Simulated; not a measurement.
# ZrRb2Cl6, r2SCAN: a self-consistent calculation at fixed positions

Program: an electronic-structure code (development build), plane waves with its own PAW datasets. The cell is a slab in vacuum. It was generated, and needn't be a real material.

## Input

Lengths are in Å, energies in eV and positions fractional. Keys for the starting density, mixing and convergence are left out.

```yaml
crystal:
  lattice:
    - [6.89294, 0.0, 0.0]
    - [-0.076122, -6.97901, 0.0]
    - [0.0, 0.0, 19.88267531]
  atoms:
    - { symbol: Zr, position: [0.397678, 0.613033, 0.56855403] }
    - { symbol: Rb, position: [0.353225, 0.144012, 0.43626496] }
    - { symbol: Rb, position: [0.857079, 0.619427, 0.433769] }
    - { symbol: Cl, position: [0.645327, 0.379316, 0.57249214] }
    - { symbol: Cl, position: [0.877666, 0.115858, 0.42750786] }
    - { symbol: Cl, position: [0.143931, 0.865395, 0.55725156] }
    - { symbol: Cl, position: [0.368947, 0.581796, 0.45103769] }
    - { symbol: Cl, position: [0.634422, 0.841566, 0.56391878] }
    - { symbol: Cl, position: [0.2141, 0.367288, 0.56906743] }
kpoints:
  mp_grid: { grid: [3, 3, 1], shift: [0.5, 0.0, 0.0] }
magnetization:
  spin_polarized: false
scf:
  occupations: { method: fermi_dirac }
  lower_state_search: "off"
hamiltonian:
  pseudopotentials: { kind: paw }
  xc: r2scan
efield:
  axis: 3
  dipole_correction: true
  amplitude: -0.124
basis:
  ecutwfc: 500
```

## Result

- Free energy: -17268.6665 eV per cell, -1918.7407 eV per atom (its zero depends on the PAW datasets)
- Energy extrapolated to zero smearing: -17268.6665 eV per cell
- Valence electrons: 72
- k-points at the start of the run: 5
- Spin: not polarised

Electrons near each atom are the smooth valence density's integral over a sphere (radii in Å: Zr 1.40, Rb 1.40, Cl 1.28). The spheres may overlap, only waves up to 11 Å⁻¹ are summed, and the values aren't ionic charges.

| Atom | Electrons |
|---|---|
| Zr 1 | 10.44 |
| Rb 2 | 7.45 |
| Rb 3 | 7.44 |
| Cl 4 | 6.29 |
| Cl 5 | 6.19 |
| Cl 6 | 6.24 |
| Cl 7 | 6.33 |
| Cl 8 | 6.33 |
| Cl 9 | 6.46 |

Long-wave Fourier components of the smooth valence density, as its integral over the cell times exp(-iG·r), in electrons:

| h k l | d, Å | Re | Im |
|---|---|---|---|
| 0 0 1 | 19.883 | -64.9 | 3.98 |
| 0 0 2 | 9.941 | 46.0 | -6.82 |
| 0 1 0 | 6.979 | -10.1 | 5.40 |
| 1 0 0 | 6.893 | -9.99 | -7.37 |
| 0 0 3 | 6.628 | -20.9 | 7.82 |
| 0 1 1 | 6.585 | 5.42 | -9.36 |
| 0 1 -1 | 6.585 | 12.8 | -1.16 |
| 1 0 1 | 6.512 | 12.5 | 1.63 |
| 1 0 -1 | 6.512 | 5.87 | 12.5 |
| 0 1 2 | 5.712 | -0.05 | 11.6 |
| 0 1 -2 | 5.712 | -13.0 | -2.00 |
| 1 0 2 | 5.664 | -12.5 | 3.07 |
| 1 0 -2 | 5.664 | -1.25 | -15.2 |
| 0 0 4 | 4.971 | -3.37 | -6.91 |

This state isn't known to be the ground state.
